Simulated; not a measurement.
# K2ScF6Na, r2SCAN: a self-consistent calculation at fixed positions

Program: an electronic-structure code (development build), plane waves with its own PAW datasets. The cell is a slab in vacuum. It was generated, and needn't be a real material.

## Input

Lengths are in Å, energies in eV and positions fractional. Keys for the starting density, mixing and convergence are left out.

```yaml
crystal:
  lattice:
    - [5.76752, 0.0, 0.0]
    - [2.844853, 5.039943, 0.0]
    - [0.0, 0.0, 13.906046]
  atoms:
    - { symbol: K, position: [0.449529, 0.457591, 0.206183] }
    - { symbol: K, position: [0.791114, 0.793423, 0.041921] }
    - { symbol: Sc, position: [0.123051, 0.119403, 0.126364] }
    - { symbol: F, position: [0.274457, 0.287917, 0.046182] }
    - { symbol: F, position: [0.966363, 0.427892, 0.200806] }
    - { symbol: F, position: [0.96693, 0.953604, 0.201545] }
    - { symbol: F, position: [0.276572, 0.81655, 0.046526] }
    - { symbol: F, position: [0.418201, 0.966511, 0.202966] }
    - { symbol: F, position: [0.815129, 0.280511, 0.045754] }
    - { symbol: Na, position: [0.792174, 0.780482, 0.292087] }
kpoints:
  mp_grid: { grid: [4, 4, 1], shift: [0.5, 0.0, 0.0] }
magnetization:
  spin_polarized: false
scf:
  occupations: { method: cold, width: 0.0105 }
  lower_state_search: "off"
hamiltonian:
  pseudopotentials: { kind: paw }
  xc: r2scan
basis:
  ecutwfc: 500
```

## Result

- Free energy: -11587.3374 eV per cell, -1158.7337 eV per atom (its zero depends on the PAW datasets)
- Energy extrapolated to zero smearing: -11587.3374 eV per cell
- Valence electrons: 80
- k-points at the start of the run: 8
- Spin: not polarised

Electrons near each atom are the smooth valence density's integral over a sphere (radii in Å: K 1.40, Sc 1.40, F 0.96, Na 1.40). The spheres may overlap, only waves up to 11 Å⁻¹ are summed, and the values aren't ionic charges.

| Atom | Electrons |
|---|---|
| K 1 | 7.81 |
| K 2 | 7.81 |
| Sc 3 | 11.36 |
| F 4 | 6.75 |
| F 5 | 6.81 |
| F 6 | 6.80 |
| F 7 | 6.77 |
| F 8 | 6.82 |
| F 9 | 6.77 |
| Na 10 | 8.37 |

Long-wave Fourier components of the smooth valence density, as its integral over the cell times exp(-iG·r), in electrons:

| h k l | d, Å | Re | Im |
|---|---|---|---|
| 0 0 1 | 13.906 | 42.6 | -52.4 |
| 0 0 2 | 6.953 | -6.78 | -36.5 |
| 0 1 0 | 5.040 | 9.54 | 0.04 |
| 1 0 0 | 5.023 | 11.0 | -1.53 |
| 1 1 0 | 4.989 | -6.11 | -7.93 |
| 0 1 1 | 4.738 | 7.24 | -12.9 |
| 0 1 -1 | 4.738 | 3.93 | -0.14 |
| 1 0 1 | 4.724 | 6.36 | -14.3 |
| 1 0 -1 | 4.724 | 5.99 | 0.39 |
| 1 1 1 | 4.696 | -3.19 | -3.26 |
| 1 1 -1 | 4.696 | 5.87 | -13.6 |
| 0 0 3 | 4.635 | -3.49 | -3.22 |
| 0 1 2 | 4.081 | -10.3 | -11.5 |
| 0 1 -2 | 4.081 | 9.66 | 0.69 |

This state isn't known to be the ground state.
